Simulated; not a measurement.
# CCl6, r2SCAN: a self-consistent calculation at fixed positions

Program: an electronic-structure code (development build), plane waves with its own PAW datasets. The cell is a known structure type with other elements put in, then strained and with its atoms displaced. It was generated, and needn't be a real material.

## Input

Lengths are in Å, energies in eV and positions fractional. Keys for the starting density, mixing and convergence are left out.

```yaml
crystal:
  lattice:
    - [3.062356, 5.159153, 0.105012]
    - [-2.923138, 5.078775, -0.033472]
    - [-2.843071, 1.703851, 5.470945]
  atoms:
    - { symbol: C, position: [0.961428, 0.035276, 0.972812] }
    - { symbol: Cl, position: [0.398513, 0.80359, 0.230257] }
    - { symbol: Cl, position: [0.805447, 0.141299, 0.23261] }
    - { symbol: Cl, position: [0.076972, 0.537983, 0.252928] }
    - { symbol: Cl, position: [0.598535, 0.143891, 0.778037] }
    - { symbol: Cl, position: [0.211305, 0.846611, 0.740395] }
    - { symbol: Cl, position: [0.90024, 0.456416, 0.743042] }
kpoints:
  mp_grid: { grid: [4, 4, 3], shift: [0.5, 0.5, 0.5] }
magnetization:
  spin_polarized: false
scf:
  occupations: { method: fermi_dirac, width: 0.0575 }
  lower_state_search: "off"
hamiltonian:
  pseudopotentials: { kind: paw }
  xc: r2scan
basis:
  ecutwfc: 500
```

## Result

- Free energy: -6746.7721 eV per cell, -963.8246 eV per atom (its zero depends on the PAW datasets)
- Energy extrapolated to zero smearing: -6746.7027 eV per cell
- Valence electrons: 46
- k-points at the start of the run: 24
- Spin: not polarised

Electrons near each atom are the smooth valence density's integral over a sphere (radii in Å: C 1.06, Cl 1.28). The spheres may overlap, only waves up to 11 Å⁻¹ are summed, and the values aren't ionic charges.

| Atom | Electrons |
|---|---|
| C 1 | 3.10 |
| Cl 2 | 5.92 |
| Cl 3 | 6.01 |
| Cl 4 | 5.93 |
| Cl 5 | 5.98 |
| Cl 6 | 5.95 |
| Cl 7 | 6.02 |

Long-wave Fourier components of the smooth valence density, as its integral over the cell times exp(-iG·r), in electrons:

| h k l | d, Å | Re | Im |
|---|---|---|---|
| 0 0 1 | 5.524 | 4.78 | 0.52 |
| 1 0 0 | 5.050 | 6.45 | 1.07 |
| 1 1 0 | 4.872 | 6.96 | -0.53 |
| 0 1 1 | 4.834 | 7.51 | 0.32 |
| 0 1 0 | 4.410 | 3.76 | 0.27 |
| 1 1 1 | 4.379 | 4.21 | 0.20 |
| 1 0 -1 | 4.329 | 2.92 | 1.93 |
| 1 0 1 | 3.322 | -0.30 | 0.88 |
| 1 1 -1 | 3.200 | 1.75 | 0.98 |
| 0 1 2 | 3.166 | 2.85 | -0.59 |
| 2 1 0 | 2.998 | -4.37 | -0.55 |
| 1 -1 -1 | 2.990 | -9.06 | 2.01 |
| 1 2 1 | 2.930 | -8.64 | -1.57 |
| 0 1 -1 | 2.822 | 0.43 | -1.84 |

This state isn't known to be the ground state.
